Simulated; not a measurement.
# S4N4C4Eu2, PBE: a self-consistent calculation at fixed positions

Program: an electronic-structure code (development build), plane waves with its own PAW datasets. The cell is a known structure type with other elements put in, then strained and with its atoms displaced. It was generated, and needn't be a real material.

## Input

Lengths are in Å, energies in eV and positions fractional. Keys for the starting density, mixing and convergence are left out.

```yaml
crystal:
  lattice:
    - [5.170476, 3.526468, 0.025822]
    - [4.969731, -3.225944, -0.023271]
    - [0.116691, -0.05663, -8.122706]
  atoms:
    - { symbol: S, position: [0.738802, 0.858568, 0.323891] }
    - { symbol: S, position: [0.141445, 0.257146, 0.176462] }
    - { symbol: S, position: [0.263989, 0.141505, 0.672452] }
    - { symbol: S, position: [0.862106, 0.731995, 0.825944] }
    - { symbol: "N", position: [0.767958, 0.33978, 0.552767] }
    - { symbol: "N", position: [0.659954, 0.227496, 0.948516] }
    - { symbol: "N", position: [0.227813, 0.65853, 0.448454] }
    - { symbol: "N", position: [0.339052, 0.773635, 0.045273] }
    - { symbol: C, position: [0.981319, 0.251337, 0.599284] }
    - { symbol: C, position: [0.740167, 0.024368, 0.902566] }
    - { symbol: C, position: [0.020522, 0.743601, 0.398928] }
    - { symbol: C, position: [0.262456, 0.969153, 0.09837] }
    - { symbol: Eu, position: [0.59208, 0.410252, 0.248017] }
    - { symbol: Eu, position: [0.412717, 0.591121, 0.751556] }
kpoints:
  mp_grid: { grid: [3, 4, 3], shift: [0.0, 0.5, 0.5] }
magnetization:
  spin_polarized: false
scf:
  occupations: { method: fermi_dirac }
  lower_state_search: "off"
hamiltonian:
  pseudopotentials: { kind: paw }
  xc: pbe
basis:
  ecutwfc: 420
```

## Result

- Free energy: -23671.4356 eV per cell, -1690.8168 eV per atom (its zero depends on the PAW datasets)
- Energy extrapolated to zero smearing: -23670.5205 eV per cell
- Valence electrons: 94
- k-points at the start of the run: 18
- Spin: not polarised

Electrons near each atom are the smooth valence density's integral over a sphere (radii in Å: S 1.32, N 1.02, C 1.06, Eu 1.40). The spheres may overlap, only waves up to 11 Å⁻¹ are summed, and the values aren't ionic charges.

| Atom | Electrons |
|---|---|
| S 1 | 5.48 |
| S 2 | 5.50 |
| S 3 | 5.47 |
| S 4 | 5.47 |
| N 5 | 5.07 |
| N 6 | 5.33 |
| N 7 | 5.12 |
| N 8 | 5.38 |
| C 9 | 4.29 |
| C 10 | 4.68 |
| C 11 | 4.37 |
| C 12 | 4.78 |
| Eu 13 | 14.66 |
| Eu 14 | 14.67 |

Long-wave Fourier components of the smooth valence density, as its integral over the cell times exp(-iG·r), in electrons:

| h k l | d, Å | Re | Im |
|---|---|---|---|
| 0 0 1 | 8.122 | 0.39 | 0.07 |
| 1 0 0 | 5.773 | -15.8 | 0.27 |
| 0 1 0 | 5.464 | -15.2 | 0.17 |
| 1 1 0 | 5.063 | 26.7 | -0.49 |
| 1 0 -1 | 4.715 | -14.7 | 0.45 |
| 1 0 1 | 4.696 | -1.45 | -0.26 |
| 0 1 1 | 4.576 | 0.98 | 0.11 |
| 0 1 -1 | 4.493 | 13.8 | 0.44 |
| 1 1 1 | 4.325 | 0.54 | -0.05 |
| 1 1 -1 | 4.268 | 0.15 | -0.25 |
| 0 0 2 | 4.061 | -15.9 | 0.12 |
| 1 -1 0 | 3.372 | 2.89 | -0.39 |
| 1 0 -2 | 3.328 | 26.1 | -0.59 |
| 1 0 2 | 3.315 | 3.05 | -0.33 |

This state isn't known to be the ground state.
